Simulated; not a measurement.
# Sb2LuRh2, PBE: a self-consistent calculation at fixed positions

Program: an electronic-structure code (development build), plane waves with its own PAW datasets. The cell is a known structure type with other elements put in, then strained and with its atoms displaced. It was generated, and needn't be a real material.

## Input

Lengths are in Å, energies in eV and positions fractional. Keys for the starting density, mixing and convergence are left out.

```yaml
crystal:
  lattice:
    - [-0.130189, 4.373699, 0.060237]
    - [4.436391, -0.130189, -0.103363]
    - [2.279949, 2.04783, -5.239455]
  atoms:
    - { symbol: Sb, position: [0.411312, 0.334107, 0.269262] }
    - { symbol: Sb, position: [0.688003, 0.656196, 0.660428] }
    - { symbol: Lu, position: [0.05127, 0.065282, 0.974256] }
    - { symbol: Rh, position: [0.831218, 0.272158, 0.47158] }
    - { symbol: Rh, position: [0.28201, 0.733353, 0.45723] }
kpoints:
  mp_grid: { grid: [5, 5, 4], shift: [0.0, 0.0, 0.5] }
magnetization:
  spin_polarized: false
scf:
  occupations: { method: fermi_dirac, width: 0.0479 }
  lower_state_search: "off"
hamiltonian:
  pseudopotentials: { kind: paw }
  xc: pbe
basis:
  ecutwfc: 420
```

## Result

- Free energy: -40508.0793 eV per cell, -8101.6159 eV per atom (its zero depends on the PAW datasets)
- Energy extrapolated to zero smearing: -40508.0664 eV per cell
- Valence electrons: 89
- k-points at the start of the run: 50
- Spin: not polarised

Electrons near each atom are the smooth valence density's integral over a sphere (radii in Å: Sb 1.40, Lu 1.40, Rh 1.40). The spheres may overlap, only waves up to 11 Å⁻¹ are summed, and the values aren't ionic charges.

| Atom | Electrons |
|---|---|
| Sb 1 | 13.63 |
| Sb 2 | 13.62 |
| Lu 3 | 22.69 |
| Rh 4 | 16.82 |
| Rh 5 | 16.84 |

Long-wave Fourier components of the smooth valence density, as its integral over the cell times exp(-iG·r), in electrons:

| h k l | d, Å | Re | Im |
|---|---|---|---|
| 0 0 1 | 5.212 | -15.0 | -4.76 |
| 0 1 1 | 4.144 | 10.4 | -7.46 |
| 1 0 0 | 4.065 | 9.14 | -3.35 |
| 0 1 0 | 4.008 | 3.34 | -8.18 |
| 1 0 1 | 3.991 | 3.38 | -1.47 |
| 1 -1 0 | 3.203 | 13.6 | 2.94 |
| 1 1 1 | 3.022 | 11.8 | -7.28 |
| 0 1 2 | 2.797 | 26.5 | 3.97 |
| 1 -1 -1 | 2.795 | 30.7 | -10.2 |
| 1 0 -1 | 2.754 | 25.8 | -14.2 |
| 1 0 2 | 2.685 | 36.3 | 2.48 |
| 0 1 -1 | 2.674 | 30.1 | -11.9 |
| 1 -1 1 | 2.667 | 27.1 | 2.64 |
| 1 1 2 | 2.630 | 26.5 | -5.88 |

This state isn't known to be the ground state.
